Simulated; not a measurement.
# La, r2SCAN with spin-orbit coupling: a self-consistent calculation at fixed positions

Program: an electronic-structure code (development build), plane waves with its own PAW datasets. The cell is a known structure type with other elements put in, at an estimated volume. It was generated, and needn't be a real material.

## Input

Lengths are in Å, energies in eV and positions fractional. Keys for the starting density, mixing and convergence are left out.

```yaml
crystal:
  lattice:
    - [-2.48798, 2.48798, 2.48798]
    - [2.48798, -2.48798, 2.48798]
    - [2.48798, 2.48798, -2.48798]
  atoms:
    - { symbol: La, position: [0.0, 0.0, 0.0] }
kpoints:
  mp_grid: { grid: [5, 5, 5], shift: [0.0, 0.0, 0.0] }
magnetization:
  noncollinear: true
  spin_orbit: true
scf:
  occupations: { method: fermi_dirac }
hamiltonian:
  pseudopotentials: { kind: paw_fr }
  xc: r2scan
basis:
  ecutwfc: 500
```

## Result

- Free energy: -6249.9967 eV per cell, -6249.9967 eV per atom (its zero depends on the PAW datasets)
- Energy extrapolated to zero smearing: -6249.9402 eV per cell
- Valence electrons: 11
- k-points at the start of the run: 10
- Spin: spinor wavefunctions, with every site's spin moment under 0.01 μB

Electrons near each atom are the smooth valence density's integral over a sphere (radii in Å: La 1.40). The spheres may overlap, only waves up to 11 Å⁻¹ are summed, and the values aren't ionic charges.

| Atom | Electrons |
|---|---|
| La 1 | 8.02 |

Long-wave Fourier components of the smooth valence density, as its integral over the cell times exp(-iG·r), in electrons:

| h k l | d, Å | Re | Im |
|---|---|---|---|
| 0 0 1 | 3.518 | 4.89 | 0.00 |
| 0 1 0 | 3.518 | 4.89 | 0.00 |
| 0 1 -1 | 3.518 | 4.89 | 0.00 |
| 1 0 0 | 3.518 | 4.89 | 0.00 |
| 1 0 -1 | 3.518 | 4.89 | 0.00 |
| 1 -1 0 | 3.518 | 4.89 | 0.00 |
| 1 1 -1 | 2.488 | 2.89 | 0.00 |
| 1 -1 1 | 2.488 | 2.89 | 0.00 |
| 1 -1 -1 | 2.488 | 2.89 | 0.00 |
| 0 1 1 | 2.031 | 1.55 | 0.00 |
| 0 1 -2 | 2.031 | 1.55 | 0.00 |
| 0 2 -1 | 2.031 | 1.55 | 0.00 |
| 1 0 1 | 2.031 | 1.55 | 0.00 |
| 1 0 -2 | 2.031 | 1.55 | 0.00 |

A later search on this cell and these settings reached a state 61 meV per atom lower, so the state above isn't the ground state.
